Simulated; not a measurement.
# IrBr2In8PdLi2O2, r2SCAN: a self-consistent calculation at fixed positions

Program: an electronic-structure code (development build), plane waves with its own PAW datasets. The cell is a stack of two films. It was generated, and needn't be a real material.

## Input

Lengths are in Å, energies in eV and positions fractional. Keys for the starting density, mixing and convergence are left out.

```yaml
crystal:
  lattice:
    - [4.79216, 0.006927, -0.031766]
    - [-0.278955, -4.818671, 0.080041]
    - [-0.096275, -0.226481, 14.078735]
  atoms:
    - { symbol: Ir, position: [0.221553, 0.384595, 0.642963] }
    - { symbol: Br, position: [0.24426, 0.384815, 0.086558] }
    - { symbol: Br, position: [0.182716, 0.385009, 0.392289] }
    - { symbol: In, position: [0.21897, 0.86145, 0.234931] }
    - { symbol: In, position: [0.698045, 0.314793, 0.228176] }
    - { symbol: In, position: [0.704773, 0.39207, 0.736103] }
    - { symbol: In, position: [0.244155, 0.88401, 0.733537] }
    - { symbol: In, position: [0.717201, 0.375111, 0.553807] }
    - { symbol: In, position: [0.223039, 0.906041, 0.53677] }
    - { symbol: In, position: [0.682587, 0.855235, 0.067711] }
    - { symbol: In, position: [0.732034, 0.85281, 0.392021] }
    - { symbol: Pd, position: [0.348964, 0.503149, 0.845817] }
    - { symbol: Li, position: [0.76273, 0.047297, 0.927906] }
    - { symbol: Li, position: [0.253389, 0.042966, 0.918028] }
    - { symbol: O, position: [0.547198, 0.800132, 0.894924] }
    - { symbol: O, position: [0.507635, 0.335335, 0.965297] }
kpoints:
  mp_grid: { grid: [4, 4, 2], shift: [0.0, 0.0, 0.0] }
magnetization:
  spin_polarized: false
scf:
  occupations: { method: fermi_dirac }
  lower_state_search: "off"
hamiltonian:
  pseudopotentials: { kind: paw }
  xc: r2scan
basis:
  ecutwfc: 500
```

## Result

- Free energy: -70958.2794 eV per cell, -4434.8925 eV per atom (its zero depends on the PAW datasets)
- Energy extrapolated to zero smearing: -70958.1602 eV per cell
- Valence electrons: 171
- k-points at the start of the run: 20
- Spin: not polarised

Electrons near each atom are the smooth valence density's integral over a sphere (radii in Å: Ir 1.40, Br 1.40, In 1.40, Pd 1.40, Li 1.40, O 0.95). The spheres may overlap, only waves up to 11 Å⁻¹ are summed, and the values aren't ionic charges.

| Atom | Electrons |
|---|---|
| Ir 1 | 16.11 |
| Br 2 | 6.14 |
| Br 3 | 6.12 |
| In 4 | 11.36 |
| In 5 | 11.36 |
| In 6 | 11.69 |
| In 7 | 11.65 |
| In 8 | 11.58 |
| In 9 | 11.48 |
| In 10 | 11.36 |
| In 11 | 11.38 |
| Pd 12 | 17.97 |
| Li 13 | 4.43 |
| Li 14 | 3.44 |
| O 15 | 5.77 |
| O 16 | 5.64 |

Long-wave Fourier components of the smooth valence density, as its integral over the cell times exp(-iG·r), in electrons:

| h k l | d, Å | Re | Im |
|---|---|---|---|
| 0 0 1 | 14.072 | -6.22 | 21.4 |
| 0 0 2 | 7.036 | -11.4 | -6.11 |
| 0 1 0 | 4.816 | -13.6 | -2.80 |
| 1 0 0 | 4.784 | -24.0 | -14.8 |
| 0 0 3 | 4.691 | -4.54 | 8.94 |
| 0 1 1 | 4.603 | 8.77 | -17.7 |
| 1 0 -1 | 4.545 | -42.6 | 13.9 |
| 1 0 1 | 4.513 | 3.60 | -5.87 |
| 0 1 -1 | 4.513 | -9.38 | 28.3 |
| 0 1 2 | 4.036 | -4.35 | 4.54 |
| 1 0 -2 | 3.977 | 1.17 | 24.1 |
| 1 0 2 | 3.935 | -6.13 | 0.16 |
| 0 1 -2 | 3.916 | 24.0 | 1.86 |
| 0 0 4 | 3.518 | 1.24 | -1.44 |

This state isn't known to be the ground state.
